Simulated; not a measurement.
# In2N2, a composed functional: a self-consistent calculation at fixed positions

Program: an electronic-structure code (development build), plane waves with its own PAW datasets. The cell is strained, with displaced atoms. It was generated, and needn't be a real material.

## Input

Lengths are in Å, energies in eV and positions fractional. Keys for the starting density, mixing and convergence are left out.

```yaml
crystal:
  lattice:
    - [3.585502, 0.009338, -0.006873]
    - [-1.784663, 3.090907, 0.012359]
    - [-0.011074, 0.016603, 5.796803]
  atoms:
    - { symbol: In, position: [0.290268, 0.608439, 0.05965] }
    - { symbol: In, position: [0.691025, 0.336899, 0.512883] }
    - { symbol: "N", position: [0.298095, 0.611935, 0.387473] }
    - { symbol: "N", position: [0.711603, 0.241316, 0.860098] }
kpoints:
  mp_grid: { grid: [4, 4, 2], shift: [0, 0, 0] }
magnetization:
  spin_polarized: false
scf:
  occupations: { method: fermi_dirac, width: 0.0582 }
hamiltonian:
  pseudopotentials: { kind: paw }
  xc:
    exchange: pbe
    correlation: pbe
    exx: { coeff: 0.473, omega: 0.334 }
basis:
  ecutwfc: 420
```

## Result

The hybrid ran on the mesh above. Its free energy and density were then corrected to a 6×6×3 mesh, by adding the change that a PBE run showed between the two meshes.

- Free energy: -11975.8666 eV per cell, -2993.9666 eV per atom (its zero depends on the PAW datasets)
- Valence electrons: 36
- k-points at the start of the run: 20
- Spin: not polarised

Electrons near each atom are the smooth valence density's integral over a sphere (radii in Å: In 1.40, N 1.02). The spheres may overlap, only waves up to 11 Å⁻¹ are summed, and the values aren't ionic charges.

| Atom | Electrons |
|---|---|
| In 1 | 11.77 |
| In 2 | 11.74 |
| N 3 | 5.03 |
| N 4 | 4.80 |

Long-wave Fourier components of the smooth valence density, as the integral over the cell of the density times exp(-iG·r), in electrons:

| h k l | d, Å | Re | Im |
|---|---|---|---|
| 0 0 1 | 5.797 | -1.21 | -2.42 |
| 1 0 0 | 3.110 | -6.76 | -0.26 |
| 1 -1 0 | 3.096 | -12.9 | 3.62 |
| 0 1 0 | 3.095 | -12.6 | -3.02 |
| 0 0 2 | 2.898 | 12.5 | 0.73 |
| 1 0 -1 | 2.741 | 8.60 | -8.86 |
| 1 0 1 | 2.740 | -6.29 | -7.86 |
| 1 -1 -1 | 2.738 | -4.66 | 9.56 |
| 0 1 1 | 2.737 | 6.50 | 9.82 |
| 0 1 -1 | 2.724 | -5.31 | 2.88 |
| 1 -1 1 | 2.724 | 5.65 | 7.85 |
| 1 -1 -2 | 2.122 | -5.47 | 0.70 |
| 0 1 2 | 2.122 | -3.74 | 0.26 |
| 1 0 -2 | 2.121 | -0.21 | 0.35 |

This state isn't known to be the ground state.
